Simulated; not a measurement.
# O12Cu4Ge4, PBE +U: a self-consistent calculation at fixed positions

Program: an electronic-structure code (development build), plane waves with its own PAW datasets. The cell matches entry 1520902 of the Crystallography Open Database, at 1.009 times its volume per atom.

## Input

Lengths are in Å, energies in eV and positions fractional. Keys for the starting density, mixing and convergence are left out.

```yaml
crystal:
  lattice:
    - [9.47248391, 0.0, 0.0]
    - [0.0, 7.9167042, 0.0]
    - [0.0, 0.0, 2.92230231]
  atoms:
    - { symbol: O, position: [0.1336, 0.0753, 0.5] }
    - { symbol: O, position: [0.6336, 0.0753, 0.5] }
    - { symbol: O, position: [0.3664, 0.9247, 0.5] }
    - { symbol: O, position: [0.8664, 0.9247, 0.5] }
    - { symbol: O, position: [0.1336, 0.4247, 0.5] }
    - { symbol: O, position: [0.6336, 0.4247, 0.5] }
    - { symbol: O, position: [0.3664, 0.5753, 0.5] }
    - { symbol: O, position: [0.8664, 0.5753, 0.5] }
    - { symbol: Cu, position: [0.25, 0.0, 0.0], spin: 1.0 }
    - { symbol: Cu, position: [0.75, 0.0, 0.0], spin: 1.0 }
    - { symbol: Cu, position: [0.25, 0.5, 0.0], spin: 1.0 }
    - { symbol: Cu, position: [0.75, 0.5, 0.0], spin: 1.0 }
    - { symbol: Ge, position: [0.02575, 0.25, 0.5] }
    - { symbol: Ge, position: [0.52575, 0.25, 0.5] }
    - { symbol: Ge, position: [0.47425, 0.75, 0.5] }
    - { symbol: Ge, position: [0.97425, 0.75, 0.5] }
    - { symbol: O, position: [0.42125, 0.25, 0.0] }
    - { symbol: O, position: [0.92125, 0.25, 0.0] }
    - { symbol: O, position: [0.07875, 0.75, 0.0] }
    - { symbol: O, position: [0.57875, 0.75, 0.0] }
kpoints:
  mp_grid: { grid: [2, 3, 6], shift: [0.0, 0.5, 0.0] }
magnetization:
  spin_polarized: true
scf:
  occupations: { method: fermi_dirac }
  lower_state_search: full
hamiltonian:
  pseudopotentials: { kind: paw }
  xc: pbe
  hubbard:
    projectors: all-electron-ortho-atomic
    sites: [{ species: Cu, l: d, u_eff: 3.49 }]
basis:
  ecutwfc: 420
```

## Result

- Free energy: -50479.7706 eV per cell, -2523.9885 eV per atom (its zero depends on the PAW datasets)
- Energy extrapolated to zero smearing: -50479.7693 eV per cell
- Valence electrons: 204
- k-points at the start of the run: 20 (the crystal's symmetry wasn't imposed)
- Spin: collinear

Electrons near each atom are the smooth valence density's integral over a sphere (radii in Å: O 0.95, Cu 1.40, Ge 1.40). The spheres may overlap, only waves up to 11 Å⁻¹ are summed, and the values aren't ionic charges. The spin moments are the program's own, from other spheres that don't overlap.

| Atom | Electrons | Spin moment, μB |
|---|---|---|
| O 1 | 5.81 | 0.12 |
| O 2 | 5.81 | -0.12 |
| O 3 | 5.81 | 0.12 |
| O 4 | 5.81 | -0.12 |
| O 5 | 5.81 | -0.12 |
| O 6 | 5.81 | 0.12 |
| O 7 | 5.81 | -0.12 |
| O 8 | 5.81 | 0.12 |
| Cu 9 | 19.12 | 0.67 |
| Cu 10 | 19.12 | -0.67 |
| Cu 11 | 19.12 | -0.67 |
| Cu 12 | 19.12 | 0.67 |
| Ge 13 | 15.19 | 0.00 |
| Ge 14 | 15.19 | 0.00 |
| Ge 15 | 15.19 | 0.00 |
| Ge 16 | 15.19 | 0.00 |
| O 17 | 5.81 | 0.00 |
| O 18 | 5.81 | 0.00 |
| O 19 | 5.81 | 0.00 |
| O 20 | 5.81 | 0.00 |

Long-wave Fourier components of the smooth valence density, as its integral over the cell times exp(-iG·r), in electrons:

| h k l | d, Å | Re | Im |
|---|---|---|---|
| 2 0 0 | 4.736 | -16.1 | 0.00 |
| 2 1 0 | 4.064 | -15.4 | 0.00 |
| 2 -1 0 | 4.064 | 15.4 | 0.00 |
| 0 2 0 | 3.958 | 24.4 | 0.00 |
| 2 2 0 | 3.037 | -106 | 0.00 |
| 2 -2 0 | 3.037 | -106 | 0.00 |
| 0 0 1 | 2.922 | 2.08 | 0.00 |
| 2 0 1 | 2.487 | -73.1 | 0.00 |
| 2 0 -1 | 2.487 | -73.1 | 0.00 |
| 2 1 1 | 2.373 | 36.9 | 0.00 |
| 2 1 -1 | 2.373 | 36.9 | 0.00 |
| 2 -1 1 | 2.373 | -36.9 | 0.00 |
| 2 -1 -1 | 2.373 | -36.9 | 0.00 |
| 4 0 0 | 2.368 | 42.8 | 0.00 |

This state isn't known to be the ground state.
